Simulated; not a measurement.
# Tb2Cu2Sb4, PBE: a self-consistent calculation at fixed positions

Program: an electronic-structure code (development build), plane waves with its own PAW datasets. The cell is a slab in vacuum. It was generated, and needn't be a real material.

## Input

Lengths are in Å, energies in eV and positions fractional. Keys for the starting density, mixing and convergence are left out.

```yaml
crystal:
  lattice:
    - [9.996219, 0.0, 0.0]
    - [0.008406, -4.521365, 0.0]
    - [0.0, 0.0, 19.31438213]
  atoms:
    - { symbol: Tb, position: [0.728558, 0.255204, 0.44008656], spin: 6.0 }
    - { symbol: Tb, position: [0.239045, 0.753207, 0.55790622], spin: 6.0 }
    - { symbol: Cu, position: [0.98493, 0.195763, 0.55991344], spin: 1.0 }
    - { symbol: Cu, position: [0.00036, 0.756887, 0.45218128], spin: 1.0 }
    - { symbol: Sb, position: [0.47823, 0.263693, 0.55449824], spin: 0.0 }
    - { symbol: Sb, position: [0.503966, 0.73943, 0.45008645], spin: 0.0 }
    - { symbol: Sb, position: [0.154104, 0.248104, 0.44696654], spin: 0.0 }
    - { symbol: Sb, position: [0.832494, 0.712072, 0.5536315], spin: 0.0 }
kpoints:
  mp_grid: { grid: [2, 4, 1], shift: [0.5, 0.5, 0.0] }
magnetization:
  spin_polarized: true
scf:
  occupations: { method: fermi_dirac }
hamiltonian:
  pseudopotentials: { kind: paw }
  xc: pbe
efield:
  axis: 3
  dipole_correction: true
  amplitude: -0.252
basis:
  ecutwfc: 420
```

## Result

- Free energy: -59075.3239 eV per cell, -7384.4155 eV per atom (its zero depends on the PAW datasets)
- Energy extrapolated to zero smearing: -59075.0336 eV per cell
- Valence electrons: 136
- k-points at the start of the run: 4
- Spin: collinear
- Total spin moment of the cell: about 11.7 μB

Electrons near each atom are the smooth valence density's integral over a sphere (radii in Å: Tb 1.40, Cu 1.40, Sb 1.40). The spheres may overlap, only waves up to 11 Å⁻¹ are summed, and the values aren't ionic charges. The spin moments are the program's own, from other spheres that don't overlap.

| Atom | Electrons | Spin moment, μB |
|---|---|---|
| Tb 1 | 16.69 | 5.66 |
| Tb 2 | 16.70 | 5.70 |
| Cu 3 | 18.28 | 0.00 |
| Cu 4 | 18.35 | 0.00 |
| Sb 5 | 13.03 | 0.01 |
| Sb 6 | 13.06 | 0.01 |
| Sb 7 | 13.04 | 0.00 |
| Sb 8 | 13.09 | 0.00 |

Long-wave Fourier components of the smooth valence density, as the integral over the cell of the density times exp(-iG·r), in electrons:

| h k l | d, Å | Re | Im |
|---|---|---|---|
| 0 0 1 | 19.314 | -126 | 1.69 |
| 1 0 0 | 9.996 | 22.6 | 0.61 |
| 0 0 2 | 9.657 | 99.6 | -2.69 |
| 1 0 1 | 8.878 | -16.5 | 1.45 |
| 1 0 -1 | 8.878 | -25.8 | -2.41 |
| 1 0 2 | 6.945 | 8.82 | -3.17 |
| 1 0 -2 | 6.945 | 25.5 | 3.42 |
| 0 0 3 | 6.438 | -62.2 | 2.59 |
| 1 0 3 | 5.413 | -0.85 | 4.06 |
| 1 0 -3 | 5.413 | -21.5 | -3.32 |
| 2 0 0 | 4.998 | 17.4 | -1.25 |
| 2 0 1 | 4.839 | -26.9 | 1.84 |
| 2 0 -1 | 4.839 | -6.36 | 0.49 |
| 0 0 4 | 4.829 | 21.8 | -1.39 |

This state isn't known to be the ground state. An open f shell has many self-consistent states, and a run often ends in a higher one.
